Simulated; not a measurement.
# CuC2N2S2, PBEsol: a self-consistent calculation at fixed positions

Program: an electronic-structure code (development build), plane waves with its own PAW datasets. The cell matches entry 1559345 of the Crystallography Open Database, at 1.019 times its volume per atom.

## Input

Lengths are in Å, energies in eV and positions fractional. Keys for the starting density, mixing and convergence are left out.

```yaml
crystal:
  lattice:
    - [3.940695, 0.0, 0.0]
    - [1.671009, 5.220005, 0.0]
    - [0.524543, 1.11207, 5.980942]
  atoms:
    - { symbol: Cu, position: [0.0, 0.0, 0.0] }
    - { symbol: C, position: [0.22451, 0.51547, 0.78756] }
    - { symbol: C, position: [0.77549, 0.48453, 0.21244] }
    - { symbol: "N", position: [0.84415, 0.28463, 0.15861] }
    - { symbol: "N", position: [0.15585, 0.71537, 0.84139] }
    - { symbol: S, position: [0.32667, 0.22294, 0.71543] }
    - { symbol: S, position: [0.67333, 0.77706, 0.28457] }
kpoints:
  mp_grid: { grid: [5, 4, 3], shift: [0.5, 0.5, 0.5] }
magnetization:
  spin_polarized: false
scf:
  occupations: { method: fermi_dirac, width: 0.0267 }
  lower_state_search: "off"
hamiltonian:
  pseudopotentials: { kind: paw }
  xc: pbesol
basis:
  ecutwfc: 420
```

## Result

- Free energy: -9606.5463 eV per cell, -1372.3638 eV per atom (its zero depends on the PAW datasets)
- Energy extrapolated to zero smearing: -9606.5449 eV per cell
- Valence electrons: 49
- k-points at the start of the run: 30
- Spin: not polarised

Electrons near each atom are the smooth valence density's integral over a sphere (radii in Å: Cu 1.40, C 1.06, N 1.02, S 1.32). The spheres may overlap, only waves up to 11 Å⁻¹ are summed, and the values aren't ionic charges.

| Atom | Electrons |
|---|---|
| Cu 1 | 18.80 |
| C 2 | 4.86 |
| C 3 | 4.86 |
| N 4 | 5.38 |
| N 5 | 5.38 |
| S 6 | 5.55 |
| S 7 | 5.55 |

Long-wave Fourier components of the smooth valence density, as the integral over the cell of the density times exp(-iG·r), in electrons:

| h k l | d, Å | Re | Im |
|---|---|---|---|
| 0 0 1 | 5.981 | 21.9 | 0.00 |
| 0 1 0 | 5.132 | 10.3 | 0.00 |
| 0 1 1 | 4.303 | 14.1 | 0.00 |
| 1 0 0 | 3.752 | 17.8 | 0.00 |
| 0 1 -1 | 3.584 | 13.5 | 0.00 |
| 1 1 0 | 3.571 | 14.1 | 0.00 |
| 1 1 1 | 3.296 | 8.00 | 0.00 |
| 1 0 1 | 3.217 | 32.0 | 0.00 |
| 1 0 -1 | 3.140 | 3.47 | 0.00 |
| 0 0 2 | 2.990 | 3.21 | 0.00 |
| 1 1 -1 | 2.879 | 27.0 | 0.00 |
| 0 1 2 | 2.818 | 9.87 | 0.00 |
| 1 -1 0 | 2.676 | 10.4 | 0.00 |
| 0 2 0 | 2.566 | 7.93 | 0.00 |

This state isn't known to be the ground state.
